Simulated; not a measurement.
# EuF3Cs, r2SCAN: a self-consistent calculation at fixed positions

Program: an electronic-structure code (development build), plane waves with its own PAW datasets. The cell is a known structure type with other elements put in, at an estimated volume. It was generated, and needn't be a real material.

## Input

Lengths are in Å, energies in eV and positions fractional. Keys for the starting density, mixing and convergence are left out.

```yaml
crystal:
  lattice:
    - [5.02347785, 0.0, 0.0]
    - [0.0, 5.02347785, 0.0]
    - [0.0, 0.0, 5.02347785]
  atoms:
    - { symbol: Eu, position: [0.0, 0.0, 0.0], spin: 7.0 }
    - { symbol: F, position: [0.5, 0.0, 0.0] }
    - { symbol: F, position: [0.0, 0.5, 0.0] }
    - { symbol: F, position: [0.0, 0.0, 0.5] }
    - { symbol: Cs, position: [0.5, 0.5, 0.5] }
kpoints:
  mp_grid: { grid: [4, 4, 4], shift: [0.0, 0.0, 0.0] }
magnetization:
  spin_polarized: true
scf:
  occupations: { method: gaussian, width: 0.0413 }
hamiltonian:
  pseudopotentials: { kind: paw }
  xc: r2scan
basis:
  ecutwfc: 500
```

## Result

- Free energy: -16904.2961 eV per cell, -3380.8592 eV per atom (its zero depends on the PAW datasets)
- Energy extrapolated to zero smearing: -16904.2956 eV per cell
- Valence electrons: 47
- k-points at the start of the run: 10
- Spin: collinear
- Total spin moment of the cell: about 7.0 μB

Electrons near each atom are the smooth valence density's integral over a sphere (radii in Å: Eu 1.40, F 0.96, Cs 1.40). The spheres may overlap, only waves up to 11 Å⁻¹ are summed, and the values aren't ionic charges. The spin moments are the program's own, from other spheres that don't overlap.

| Atom | Electrons | Spin moment, μB |
|---|---|---|
| Eu 1 | 14.80 | 6.79 |
| F 2 | 6.70 | -0.01 |
| F 3 | 6.70 | -0.01 |
| F 4 | 6.70 | -0.01 |
| Cs 5 | 6.66 | 0.00 |

Long-wave Fourier components of the smooth valence density, as its integral over the cell times exp(-iG·r), in electrons:

| h k l | d, Å | Re | Im |
|---|---|---|---|
| 0 0 1 | 5.024 | 14.2 | 0.00 |
| 0 1 0 | 5.024 | 14.2 | 0.00 |
| 1 0 0 | 5.024 | 14.2 | 0.00 |
| 0 1 1 | 3.552 | 9.12 | 0.00 |
| 0 1 -1 | 3.552 | 9.12 | 0.00 |
| 1 0 1 | 3.552 | 9.12 | 0.00 |
| 1 0 -1 | 3.552 | 9.12 | 0.00 |
| 1 1 0 | 3.552 | 9.12 | 0.00 |
| 1 -1 0 | 3.552 | 9.12 | 0.00 |
| 1 1 1 | 2.900 | -9.62 | 0.00 |
| 1 1 -1 | 2.900 | -9.62 | 0.00 |
| 1 -1 1 | 2.900 | -9.62 | 0.00 |
| 1 -1 -1 | 2.900 | -9.62 | 0.00 |
| 0 0 2 | 2.512 | 25.1 | 0.00 |

This state isn't known to be the ground state.
